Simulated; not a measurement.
# MnAuSb, a composed functional +U: a self-consistent calculation at fixed positions

Program: an electronic-structure code (development build), plane waves with its own PAW datasets. The cell is strained, with displaced atoms. It was generated, and needn't be a real material.

## Input

Lengths are in Å, energies in eV and positions fractional. Keys for the starting density, mixing and convergence are left out.

```yaml
crystal:
  lattice:
    - [-0.001299, 3.148999, 3.161612]
    - [3.18014, -0.018743, 3.179056]
    - [3.148028, 3.13433, 0.01337]
  atoms:
    - { symbol: Mn, position: [0.516281, 0.485868, 0.503125] }
    - { symbol: Au, position: [0.262675, 0.267969, 0.22095] }
    - { symbol: Sb, position: [0.98891, 0.985196, 0.001441] }
kpoints:
  mp_grid: { grid: [5, 5, 5], shift: [0.5, 0.5, 0.0] }
magnetization:
  spin_polarized: false
scf:
  occupations: { method: fermi_dirac, width: 0.0196 }
  lower_state_search: "off"
hamiltonian:
  pseudopotentials: { kind: paw }
  xc: { exchange: b88, correlation: pbe }
  hubbard:
    projectors: all-electron-ortho-atomic
    sites: [{ species: Mn, l: d, u_eff: 2.81 }]
basis:
  ecutwfc: 420
```

## Result

- Free energy: -23596.4592 eV per cell, -7865.4864 eV per atom (its zero depends on the PAW datasets)
- Energy extrapolated to zero smearing: -23596.4584 eV per cell
- Valence electrons: 49
- k-points at the start of the run: 63
- Spin: not polarised

Electrons near each atom are the smooth valence density's integral over a sphere (radii in Å: Mn 1.40, Au 1.40, Sb 1.40). The spheres may overlap, only waves up to 11 Å⁻¹ are summed, and the values aren't ionic charges.

| Atom | Electrons |
|---|---|
| Mn 1 | 14.18 |
| Au 2 | 18.09 |
| Sb 3 | 13.17 |

Eigenvalues of the Hubbard occupation matrices (for one spin):

- Mn 1 3d: 0.10 0.11 0.90 0.91 0.92

Long-wave Fourier components of the smooth valence density, as its integral over the cell times exp(-iG·r), in electrons:

| h k l | d, Å | Re | Im |
|---|---|---|---|
| 0 1 0 | 3.675 | -2.86 | -13.6 |
| 1 0 0 | 3.648 | -2.37 | -11.6 |
| 1 1 1 | 3.646 | -1.30 | 15.5 |
| 0 0 1 | 3.625 | 1.12 | -13.2 |
| 0 1 1 | 3.164 | 7.71 | 0.68 |
| 1 1 0 | 3.163 | 7.85 | 3.63 |
| 1 0 1 | 3.151 | 7.70 | -2.00 |
| 1 2 1 | 2.248 | 23.3 | 1.05 |
| 1 -1 0 | 2.245 | 23.3 | -1.49 |
| 0 1 -1 | 2.234 | 22.9 | -0.86 |
| 2 1 1 | 2.231 | 23.0 | -0.43 |
| 1 0 -1 | 2.227 | 22.9 | -2.33 |
| 1 1 2 | 2.221 | 22.9 | 1.93 |
| 0 2 1 | 1.918 | -1.46 | 6.26 |

A later search on this cell and these settings reached a state 13 meV per atom lower, so the state above isn't the ground state.
